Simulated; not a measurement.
# As2Cu8Sc2Ga2, r2SCAN: a self-consistent calculation at fixed positions

Program: an electronic-structure code (development build), plane waves with its own PAW datasets. The cell is a stack of two films. It was generated, and needn't be a real material.

## Input

Lengths are in Å, energies in eV and positions fractional. Keys for the starting density, mixing and convergence are left out.

```yaml
crystal:
  lattice:
    - [4.120859, 0.108594, 0.027566]
    - [-0.161377, -5.77574, 0.135391]
    - [0.058407, -0.193037, 8.668987]
  atoms:
    - { symbol: As, position: [0.856289, 0.38994, 0.296757] }
    - { symbol: As, position: [0.362634, 0.970429, 0.100647] }
    - { symbol: Cu, position: [0.875504, 0.64503, 0.098072] }
    - { symbol: Cu, position: [0.367698, 0.709707, 0.293475] }
    - { symbol: Cu, position: [0.891659, 0.975059, 0.268217] }
    - { symbol: Cu, position: [0.375788, 0.380017, 0.11328] }
    - { symbol: Sc, position: [0.686869, 0.383883, 0.571617] }
    - { symbol: Sc, position: [0.153779, 0.854897, 0.835284] }
    - { symbol: Cu, position: [0.151123, 0.129797, 0.557154] }
    - { symbol: Cu, position: [0.674382, 0.629878, 0.832852] }
    - { symbol: Cu, position: [0.183299, 0.596913, 0.539389] }
    - { symbol: Cu, position: [0.672782, 0.107039, 0.82487] }
    - { symbol: Ga, position: [0.646885, 0.839166, 0.582185] }
    - { symbol: Ga, position: [0.158472, 0.318215, 0.848651] }
kpoints:
  mp_grid: { grid: [5, 3, 2], shift: [0.0, 0.5, 0.0] }
magnetization:
  spin_polarized: false
scf:
  occupations: { method: fermi_dirac }
  lower_state_search: "off"
hamiltonian:
  pseudopotentials: { kind: paw }
  xc: r2scan
basis:
  ecutwfc: 500
```

## Result

- Free energy: -74639.4691 eV per cell, -5331.3906 eV per atom (its zero depends on the PAW datasets)
- Energy extrapolated to zero smearing: -74639.3762 eV per cell
- Valence electrons: 230
- k-points at the start of the run: 16
- Spin: not polarised

Electrons near each atom are the smooth valence density's integral over a sphere (radii in Å: As 1.40, Cu 1.40, Sc 1.40, Ga 1.40). The spheres may overlap, only waves up to 11 Å⁻¹ are summed, and the values aren't ionic charges.

| Atom | Electrons |
|---|---|
| As 1 | 14.37 |
| As 2 | 14.39 |
| Cu 3 | 18.86 |
| Cu 4 | 18.85 |
| Cu 5 | 18.61 |
| Cu 6 | 18.67 |
| Sc 7 | 10.05 |
| Sc 8 | 9.94 |
| Cu 9 | 18.57 |
| Cu 10 | 18.83 |
| Cu 11 | 18.86 |
| Cu 12 | 18.85 |
| Ga 13 | 12.28 |
| Ga 14 | 12.22 |

Long-wave Fourier components of the smooth valence density, as its integral over the cell times exp(-iG·r), in electrons:

| h k l | d, Å | Re | Im |
|---|---|---|---|
| 0 0 1 | 8.661 | 4.10 | -7.92 |
| 0 1 0 | 5.765 | -8.33 | 15.1 |
| 0 1 1 | 4.905 | 10.9 | 6.62 |
| 0 1 -1 | 4.700 | -15.5 | -7.07 |
| 0 0 2 | 4.331 | -16.7 | -13.9 |
| 1 0 0 | 4.116 | 3.19 | -0.29 |
| 1 0 1 | 3.740 | -24.7 | 3.66 |
| 1 0 -1 | 3.696 | -4.22 | 19.0 |
| 0 1 2 | 3.542 | -12.3 | 0.56 |
| 1 -1 0 | 3.440 | 10.1 | 8.43 |
| 0 1 -2 | 3.388 | -12.7 | -11.2 |
| 1 1 0 | 3.266 | -4.32 | -3.61 |
| 1 -1 -1 | 3.213 | 10.8 | -30.7 |
| 1 -1 1 | 3.181 | 9.93 | -22.0 |

This state isn't known to be the ground state.
